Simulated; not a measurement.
# Ag2As, PBE: a self-consistent calculation at fixed positions

Program: an electronic-structure code (development build), plane waves with its own PAW datasets. The cell is a known structure type with other elements put in, then strained and with its atoms displaced. It was generated, and needn't be a real material.

## Input

Lengths are in Å, energies in eV and positions fractional. Keys for the starting density, mixing and convergence are left out.

```yaml
crystal:
  lattice:
    - [0.133556, 3.114826, 3.2858]
    - [3.194785, 0.059077, 3.36028]
    - [3.161534, 3.156055, 0.092327]
  atoms:
    - { symbol: Ag, position: [0.263322, 0.240103, 0.22467] }
    - { symbol: Ag, position: [0.006294, 0.982677, 0.019536] }
    - { symbol: As, position: [0.521409, 0.492017, 0.477697] }
kpoints:
  mp_grid: { grid: [5, 5, 5], shift: [0.0, 0.0, 0.0] }
magnetization:
  spin_polarized: false
scf:
  occupations: { method: fermi_dirac }
  lower_state_search: "off"
hamiltonian:
  pseudopotentials: { kind: paw }
  xc: pbe
basis:
  ecutwfc: 420
```

## Result

- Free energy: -20036.5694 eV per cell, -6678.8565 eV per atom (its zero depends on the PAW datasets)
- Energy extrapolated to zero smearing: -20036.5517 eV per cell
- Valence electrons: 53
- k-points at the start of the run: 63
- Spin: not polarised

Electrons near each atom are the smooth valence density's integral over a sphere (radii in Å: Ag 1.40, As 1.40). The spheres may overlap, only waves up to 11 Å⁻¹ are summed, and the values aren't ionic charges.

| Atom | Electrons |
|---|---|
| Ag 1 | 18.17 |
| Ag 2 | 18.01 |
| As 3 | 13.82 |

Long-wave Fourier components of the smooth valence density, as its integral over the cell times exp(-iG·r), in electrons:

| h k l | d, Å | Re | Im |
|---|---|---|---|
| 1 1 1 | 3.760 | 1.11 | 12.9 |
| 0 1 0 | 3.664 | 3.87 | -13.2 |
| 0 0 1 | 3.621 | 5.28 | -17.3 |
| 1 0 0 | 3.554 | 1.92 | -13.0 |
| 1 1 0 | 3.273 | 10.5 | 0.34 |
| 0 1 1 | 3.107 | 10.4 | -1.10 |
| 1 0 1 | 3.105 | 10.1 | -3.01 |
| 1 2 1 | 2.315 | 27.9 | 3.40 |
| 2 1 1 | 2.257 | 27.3 | -1.00 |
| 0 1 -1 | 2.248 | 27.0 | 0.58 |
| 1 1 2 | 2.232 | 26.4 | 2.66 |
| 1 0 -1 | 2.197 | 26.1 | -3.58 |
| 1 -1 0 | 2.162 | 25.8 | -4.12 |
| 2 2 1 | 1.993 | 2.21 | -7.88 |

This state isn't known to be the ground state.
